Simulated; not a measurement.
# S3, a composed functional: a self-consistent calculation at fixed positions

Program: an electronic-structure code (development build), plane waves with its own PAW datasets. The cell is a known structure type with other elements put in, at an estimated volume. It was generated, and needn't be a real material.

## Input

Lengths are in Å, energies in eV and positions fractional. Keys for the starting density, mixing and convergence are left out.

```yaml
crystal:
  lattice:
    - [3.967081, 0.0, 0.0]
    - [-1.983541, 3.435594, 0.0]
    - [0.0, 0.0, 4.511402]
  atoms:
    - { symbol: S, position: [0.218, 0.0, 0.3333] }
    - { symbol: S, position: [0.0, 0.218, 0.66663] }
    - { symbol: S, position: [0.782, 0.782, 0.99997] }
kpoints:
  mp_grid: { grid: [5, 5, 4], shift: [0.0, 0.0, 0.5] }
magnetization:
  spin_polarized: false
scf:
  occupations: { method: fermi_dirac }
  lower_state_search: "off"
hamiltonian:
  pseudopotentials: { kind: paw }
  xc: { exchange: { pbe: 0.76, rpw86: 0.24 }, correlation: pbe }
basis:
  ecutwfc: 420
```

## Result

- Free energy: -2715.9796 eV per cell, -905.3265 eV per atom (its zero depends on the PAW datasets)
- Energy extrapolated to zero smearing: -2715.9795 eV per cell
- Valence electrons: 18
- k-points at the start of the run: 14
- Spin: not polarised

Electrons near each atom are the smooth valence density's integral over a sphere (radii in Å: S 1.32). The spheres may overlap, only waves up to 11 Å⁻¹ are summed, and the values aren't ionic charges.

| Atom | Electrons |
|---|---|
| S 1 | 5.40 |
| S 2 | 5.40 |
| S 3 | 5.40 |

Long-wave Fourier components of the smooth valence density, as its integral over the cell times exp(-iG·r), in electrons:

| h k l | d, Å | Re | Im |
|---|---|---|---|
| 1 0 0 | 3.436 | 4.28 | 0.00 |
| 0 1 0 | 3.436 | 4.28 | 0.00 |
| 1 -1 0 | 3.436 | 4.28 | 0.00 |
| 1 0 1 | 2.733 | -2.68 | 4.64 |
| 1 0 -1 | 2.733 | 0.91 | 1.58 |
| 0 1 1 | 2.733 | 0.91 | 1.58 |
| 0 1 -1 | 2.733 | -2.68 | 4.64 |
| 1 -1 1 | 2.733 | -1.82 | 0.00 |
| 1 -1 -1 | 2.733 | 5.36 | 0.00 |
| 1 1 0 | 1.984 | -0.44 | -1.03 |
| 1 -2 0 | 1.984 | -0.44 | -1.03 |
| 2 -1 0 | 1.984 | -0.44 | 1.03 |
| 0 1 2 | 1.886 | -0.83 | 1.44 |
| 0 1 -2 | 1.886 | 0.38 | 0.66 |

This state isn't known to be the ground state.
